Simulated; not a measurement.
# CoCl2O2H4Re, a composed functional: a self-consistent calculation at fixed positions

Program: an electronic-structure code (development build), plane waves with its own PAW datasets. The cell is a crystal's, with a point defect. It was generated, and needn't be a real material.

## Input

Lengths are in Å, energies in eV and positions fractional. Keys for the starting density, mixing and convergence are left out.

```yaml
crystal:
  lattice:
    - [3.697659, 4.455439, 0.010975]
    - [3.718048, -4.47273, -0.04419]
    - [0.501287, -0.024064, -3.636403]
  atoms:
    - { symbol: Co, position: [0.008606, 0.005639, 0.979134] }
    - { symbol: Cl, position: [0.227468, 0.237899, 0.433802] }
    - { symbol: Cl, position: [0.756996, 0.74942, 0.56259] }
    - { symbol: O, position: [0.244338, 0.755701, 0.014217] }
    - { symbol: O, position: [0.767927, 0.233653, 0.003048] }
    - { symbol: H, position: [0.404173, 0.777756, 0.870423] }
    - { symbol: H, position: [0.223481, 0.604982, 0.130583] }
    - { symbol: H, position: [0.597658, 0.221642, 0.132091] }
    - { symbol: H, position: [0.779206, 0.419627, 0.846384] }
    - { symbol: Re, position: [0.908085, 0.414986, 0.52757] }
kpoints:
  mp_grid: { grid: [3, 3, 5], shift: [0.5, 0.5, 0.5] }
magnetization:
  spin_polarized: false
scf:
  occupations: { method: fermi_dirac, width: 0.0867 }
  lower_state_search: "off"
hamiltonian:
  pseudopotentials: { kind: paw }
  xc: { exchange: { b88: 0.55, pbe: 0.45 }, correlation: pbe }
basis:
  ecutwfc: 420
```

## Result

- Free energy: -19373.3377 eV per cell, -1937.3338 eV per atom (its zero depends on the PAW datasets)
- Energy extrapolated to zero smearing: -19373.2162 eV per cell
- Valence electrons: 62
- k-points at the start of the run: 23
- Spin: not polarised

Electrons near each atom are the smooth valence density's integral over a sphere (radii in Å: Co 1.39, Cl 1.28, O 0.95, H 0.66, Re 1.40). The spheres may overlap, only waves up to 11 Å⁻¹ are summed, and the values aren't ionic charges.

| Atom | Electrons |
|---|---|
| Co 1 | 16.35 |
| Cl 2 | 6.37 |
| Cl 3 | 6.32 |
| O 4 | 6.01 |
| O 5 | 5.92 |
| H 6 | 0.95 |
| H 7 | 1.21 |
| H 8 | 0.86 |
| H 9 | 1.18 |
| Re 10 | 14.23 |

Long-wave Fourier components of the smooth valence density, as its integral over the cell times exp(-iG·r), in electrons:

| h k l | d, Å | Re | Im |
|---|---|---|---|
| 0 1 0 | 5.678 | 4.74 | -6.66 |
| 1 0 0 | 5.663 | 26.7 | 5.98 |
| 1 -1 0 | 4.464 | 1.21 | -0.08 |
| 1 1 0 | 3.671 | 11.5 | -11.0 |
| 0 0 1 | 3.634 | 7.24 | 3.08 |
| 0 1 1 | 3.237 | 18.3 | 4.10 |
| 1 0 1 | 3.209 | 0.68 | -2.69 |
| 1 0 -1 | 2.927 | 9.41 | -7.95 |
| 0 1 -1 | 2.910 | 20.8 | 3.74 |
| 0 2 0 | 2.839 | 0.70 | 4.94 |
| 1 -1 -1 | 2.836 | 4.18 | 0.17 |
| 2 0 0 | 2.831 | -0.25 | 5.80 |
| 1 -1 1 | 2.801 | 5.08 | 1.26 |
| 1 1 1 | 2.786 | 32.0 | 6.55 |

This state isn't known to be the ground state.
